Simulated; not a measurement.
# NiO3Bi, PBE +U: a self-consistent calculation at fixed positions

Program: an electronic-structure code (development build), plane waves with its own PAW datasets. The cell is a known structure type with other elements put in, at an estimated volume. It was generated, and needn't be a real material.

## Input

Lengths are in Å, energies in eV and positions fractional. Keys for the starting density, mixing and convergence are left out.

```yaml
crystal:
  lattice:
    - [3.88978771, 0.0, 0.0]
    - [0.0, 3.88978771, 0.0]
    - [0.0, 0.0, 3.88978771]
  atoms:
    - { symbol: Ni, position: [0.0, 0.0, 0.0], spin: 3.0 }
    - { symbol: O, position: [0.5, 0.0, 0.0] }
    - { symbol: O, position: [0.0, 0.5, 0.0] }
    - { symbol: O, position: [0.0, 0.0, 0.5] }
    - { symbol: Bi, position: [0.5, 0.5, 0.5] }
kpoints:
  mp_grid: { grid: [5, 5, 5], shift: [0.0, 0.0, 0.0] }
magnetization:
  spin_polarized: true
scf:
  occupations: { method: gaussian, width: 0.0313 }
hamiltonian:
  pseudopotentials: { kind: paw }
  xc: pbe
  hubbard:
    projectors: all-electron-ortho-atomic
    sites: [{ species: Ni, l: d, u_eff: 4.3 }]
basis:
  ecutwfc: 420
```

## Result

- Free energy: -19933.3977 eV per cell, -3986.6795 eV per atom (its zero depends on the PAW datasets)
- Energy extrapolated to zero smearing: -19933.3976 eV per cell
- Valence electrons: 51
- k-points at the start of the run: 10
- Spin: collinear
- Total spin moment of the cell: about 1.0 μB

Electrons near each atom are the smooth valence density's integral over a sphere (radii in Å: Ni 1.38, O 0.95, Bi 1.40). The spheres may overlap, only waves up to 11 Å⁻¹ are summed, and the values aren't ionic charges. The spin moments are the program's own, from other spheres that don't overlap.

| Atom | Electrons | Spin moment, μB |
|---|---|---|
| Ni 1 | 18.42 | 1.18 |
| O 2 | 5.61 | -0.07 |
| O 3 | 5.61 | -0.07 |
| O 4 | 5.61 | -0.07 |
| Bi 5 | 12.35 | 0.00 |

Eigenvalues of the Hubbard occupation matrices (spin up; spin down):

- Ni 1 3d: 0.85 0.85 1.00 1.00 1.00; 0.25 0.25 1.00 1.00 1.00

Long-wave Fourier components of the smooth valence density, as the integral over the cell of the density times exp(-iG·r), in electrons:

| h k l | d, Å | Re | Im |
|---|---|---|---|
| 0 0 1 | 3.890 | 10.2 | 0.00 |
| 0 1 0 | 3.890 | 10.2 | 0.00 |
| 1 0 0 | 3.890 | 10.2 | 0.00 |
| 0 1 1 | 2.751 | 15.7 | 0.00 |
| 0 1 -1 | 2.751 | 15.7 | 0.00 |
| 1 0 1 | 2.751 | 15.7 | 0.00 |
| 1 0 -1 | 2.751 | 15.7 | 0.00 |
| 1 1 0 | 2.751 | 15.7 | 0.00 |
| 1 -1 0 | 2.751 | 15.7 | 0.00 |
| 1 1 1 | 2.246 | -4.45 | 0.00 |
| 1 1 -1 | 2.246 | -4.45 | 0.00 |
| 1 -1 1 | 2.246 | -4.45 | 0.00 |
| 1 -1 -1 | 2.246 | -4.45 | 0.00 |
| 0 0 2 | 1.945 | 23.0 | 0.00 |

This state isn't known to be the ground state.
